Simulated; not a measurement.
# CsAlMo2S8, a composed functional: a self-consistent calculation at fixed positions

Program: an electronic-structure code (development build), plane waves with its own PAW datasets. The cell is a known structure type with other elements put in, at an estimated volume. It was generated, and needn't be a real material.

## Input

Lengths are in Å, energies in eV and positions fractional. Keys for the starting density, mixing and convergence are left out.

```yaml
crystal:
  lattice:
    - [6.5071568, 0.0, 0.0]
    - [-3.2535784, 5.63536635, 0.0]
    - [0.0, 0.0, 9.421369]
  atoms:
    - { symbol: Cs, position: [0.0, 0.0, 0.0] }
    - { symbol: Al, position: [0.0, 0.0, 0.5] }
    - { symbol: Mo, position: [0.3333, 0.6667, 0.70401] }
    - { symbol: Mo, position: [0.6667, 0.3333, 0.29599] }
    - { symbol: S, position: [0.3333, 0.6667, 0.9182] }
    - { symbol: S, position: [0.6667, 0.3333, 0.0818] }
    - { symbol: S, position: [0.1585, 0.317, 0.6377] }
    - { symbol: S, position: [0.683, 0.8415, 0.6377] }
    - { symbol: S, position: [0.1585, 0.8415, 0.6377] }
    - { symbol: S, position: [0.317, 0.1585, 0.3623] }
    - { symbol: S, position: [0.8415, 0.683, 0.3623] }
    - { symbol: S, position: [0.8415, 0.1585, 0.3623] }
kpoints:
  mp_grid: { grid: [3, 3, 2], shift: [0.0, 0.0, 0.5] }
magnetization:
  spin_polarized: false
scf:
  occupations: { method: fermi_dirac }
  lower_state_search: "off"
hamiltonian:
  pseudopotentials: { kind: paw }
  xc: { exchange: r2scan, correlation: pbe }
basis:
  ecutwfc: 500
```

## Result

- Free energy: -23411.9000 eV per cell, -1950.9917 eV per atom (its zero depends on the PAW datasets)
- Energy extrapolated to zero smearing: -23411.8988 eV per cell
- Valence electrons: 88
- k-points at the start of the run: 6
- Spin: not polarised

Electrons near each atom are the smooth valence density's integral over a sphere (radii in Å: Cs 1.40, Al 1.40, Mo 1.40, S 1.32). The spheres may overlap, only waves up to 11 Å⁻¹ are summed, and the values aren't ionic charges.

| Atom | Electrons |
|---|---|
| Cs 1 | 6.68 |
| Al 2 | 3.20 |
| Mo 3 | 13.77 |
| Mo 4 | 13.77 |
| S 5 | 5.64 |
| S 6 | 5.64 |
| S 7 | 5.75 |
| S 8 | 5.75 |
| S 9 | 5.75 |
| S 10 | 5.75 |
| S 11 | 5.75 |
| S 12 | 5.75 |

Long-wave Fourier components of the smooth valence density, as its integral over the cell times exp(-iG·r), in electrons:

| h k l | d, Å | Re | Im |
|---|---|---|---|
| 0 0 1 | 9.421 | -14.0 | 0.00 |
| 0 1 0 | 5.635 | -1.82 | 0.00 |
| 1 0 0 | 5.635 | -1.82 | 0.00 |
| 1 -1 0 | 5.635 | -1.84 | 0.00 |
| 0 1 1 | 4.836 | -27.2 | 0.00 |
| 0 1 -1 | 4.836 | 26.3 | 0.00 |
| 1 0 1 | 4.836 | 26.3 | 0.00 |
| 1 0 -1 | 4.836 | -27.2 | 0.00 |
| 1 -1 1 | 4.836 | -27.2 | 0.00 |
| 1 -1 -1 | 4.836 | 26.2 | 0.00 |
| 0 0 2 | 4.711 | -10.7 | 0.00 |
| 0 1 2 | 3.614 | 18.4 | 0.00 |
| 0 1 -2 | 3.614 | 1.39 | 0.00 |
| 1 0 2 | 3.614 | 1.39 | 0.00 |

This state isn't known to be the ground state.
